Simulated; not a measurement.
# Pt2Mn2Sb2, PBE: a self-consistent calculation at fixed positions

Program: an electronic-structure code (development build), plane waves with its own PAW datasets. The cell is strained, with displaced atoms. It was generated, and needn't be a real material.

## Input

Lengths are in Å, energies in eV and positions fractional. Keys for the starting density, mixing and convergence are left out.

```yaml
crystal:
  lattice:
    - [-6.027048, 3.014678, 3.025889]
    - [3.011672, 0.006773, 3.015411]
    - [3.021, 3.032184, -0.002555]
  atoms:
    - { symbol: Pt, position: [0.136359, 0.402201, 0.368241] }
    - { symbol: Pt, position: [0.622263, 0.899664, 0.868611] }
    - { symbol: Mn, position: [0.993096, 0.006798, 0.984331] }
    - { symbol: Mn, position: [0.499795, 0.492993, 0.504567] }
    - { symbol: Sb, position: [0.252652, 0.752802, 0.756075] }
    - { symbol: Sb, position: [0.752082, 0.263418, 0.22107] }
kpoints:
  mp_grid: { grid: [3, 5, 5], shift: [0.5, 0.0, 0.0] }
magnetization:
  spin_polarized: false
scf:
  occupations: { method: fermi_dirac }
  lower_state_search: "off"
hamiltonian:
  pseudopotentials: { kind: paw }
  xc: pbe
basis:
  ecutwfc: 420
```

## Result

- Free energy: -45810.7057 eV per cell, -7635.1176 eV per atom (its zero depends on the PAW datasets)
- Energy extrapolated to zero smearing: -45810.4363 eV per cell
- Valence electrons: 96
- k-points at the start of the run: 38
- Spin: not polarised

Electrons near each atom are the smooth valence density's integral over a sphere (radii in Å: Pt 1.40, Mn 1.40, Sb 1.40). The spheres may overlap, only waves up to 11 Å⁻¹ are summed, and the values aren't ionic charges.

| Atom | Electrons |
|---|---|
| Pt 1 | 17.34 |
| Pt 2 | 17.37 |
| Mn 3 | 14.41 |
| Mn 4 | 14.51 |
| Sb 5 | 13.36 |
| Sb 6 | 13.30 |

Long-wave Fourier components of the smooth valence density, as its integral over the cell times exp(-iG·r), in electrons:

| h k l | d, Å | Re | Im |
|---|---|---|---|
| 1 0 0 | 6.971 | -1.10 | -0.41 |
| 0 0 1 | 3.652 | 2.21 | 1.60 |
| 1 -1 -1 | 3.640 | -2.26 | 0.69 |
| 0 1 0 | 3.637 | -0.80 | -0.80 |
| 1 0 -1 | 3.494 | 4.67 | 25.9 |
| 0 1 1 | 3.490 | 5.87 | 24.8 |
| 2 0 0 | 3.486 | 1.47 | -22.8 |
| 1 -1 0 | 3.479 | -0.52 | 24.0 |
| 1 0 1 | 3.026 | 16.7 | 1.90 |
| 1 1 0 | 3.019 | 17.2 | 3.47 |
| 2 -1 -1 | 3.015 | 16.9 | -2.18 |
| 1 1 1 | 2.775 | 1.86 | 0.00 |
| 2 0 -1 | 2.773 | -0.59 | -1.67 |
| 2 -1 0 | 2.765 | 1.80 | 0.69 |

This state isn't known to be the ground state.
